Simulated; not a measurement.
# Ni5Th, r2SCANh: a self-consistent calculation at fixed positions

Program: an electronic-structure code (development build), plane waves with its own PAW datasets. The cell matches entry 1538952 of the Crystallography Open Database, at 0.974 times its volume per atom.

## Input

Lengths are in Å, energies in eV and positions fractional. Keys for the starting density, mixing and convergence are left out.

```yaml
crystal:
  lattice:
    - [4.88345626, 0.0, 0.0]
    - [-2.44172813, 4.22919605, 0.0]
    - [0.0, 0.0, 3.95058327]
  atoms:
    - { symbol: Ni, position: [0.3333, 0.6667, 0.0], spin: 2.0 }
    - { symbol: Ni, position: [0.6666, 0.3333, 0.0], spin: -2.0 }
    - { symbol: Ni, position: [0.5, 0.0, 0.5], spin: 2.0 }
    - { symbol: Ni, position: [0.5, 0.5, 0.5], spin: -2.0 }
    - { symbol: Ni, position: [0.0, 0.5, 0.5], spin: 2.0 }
    - { symbol: Th, position: [0.0, 0.0, 0.0] }
kpoints:
  mp_grid: { grid: [4, 4, 5], shift: [0, 0, 0] }
magnetization:
  spin_polarized: true
scf:
  occupations: { method: fermi_dirac, width: 0.0306 }
hamiltonian:
  pseudopotentials: { kind: paw }
  xc: r2scanh
basis:
  ecutwfc: 500
```

## Result

- Free energy: -42465.3810 eV per cell, -7077.5635 eV per atom (its zero depends on the PAW datasets)
- Energy extrapolated to zero smearing: -42465.3807 eV per cell
- Valence electrons: 102
- k-points at the start of the run: 30
- Spin: collinear
- Total spin moment of the cell: about 1.7 μB

Electrons near each atom are the smooth valence density's integral over a sphere (radii in Å: Ni 1.38, Th 1.40). The spheres may overlap, only waves up to 11 Å⁻¹ are summed, and the values aren't ionic charges. The spin moments are the program's own, from other spheres that don't overlap.

| Atom | Electrons | Spin moment, μB |
|---|---|---|
| Ni 1 | 18.14 | 0.12 |
| Ni 2 | 18.14 | 0.12 |
| Ni 3 | 18.03 | 0.63 |
| Ni 4 | 18.03 | 0.62 |
| Ni 5 | 18.03 | 0.64 |
| Th 6 | 8.61 | -0.08 |

Long-wave Fourier components of the smooth valence density, as its integral over the cell times exp(-iG·r), in electrons:

| h k l | d, Å | Re | Im |
|---|---|---|---|
| 1 0 0 | 4.229 | -24.6 | 0.00 |
| 1 -1 0 | 4.229 | -24.6 | 0.00 |
| 0 1 0 | 4.229 | -24.6 | 0.00 |
| 0 0 1 | 3.951 | -9.10 | 0.00 |
| 1 0 1 | 2.887 | 3.46 | 0.00 |
| 1 0 -1 | 2.887 | 3.46 | 0.00 |
| 1 -1 1 | 2.887 | 3.46 | 0.00 |
| 1 -1 -1 | 2.887 | 3.45 | 0.00 |
| 0 1 1 | 2.887 | 3.47 | 0.00 |
| 0 1 -1 | 2.887 | 3.46 | 0.00 |
| 2 -1 0 | 2.442 | 14.3 | 0.02 |
| 1 1 0 | 2.442 | 14.3 | 0.01 |
| 1 -2 0 | 2.442 | 14.3 | 0.01 |
| 2 0 0 | 2.115 | 23.1 | -0.01 |

This state isn't known to be the ground state.
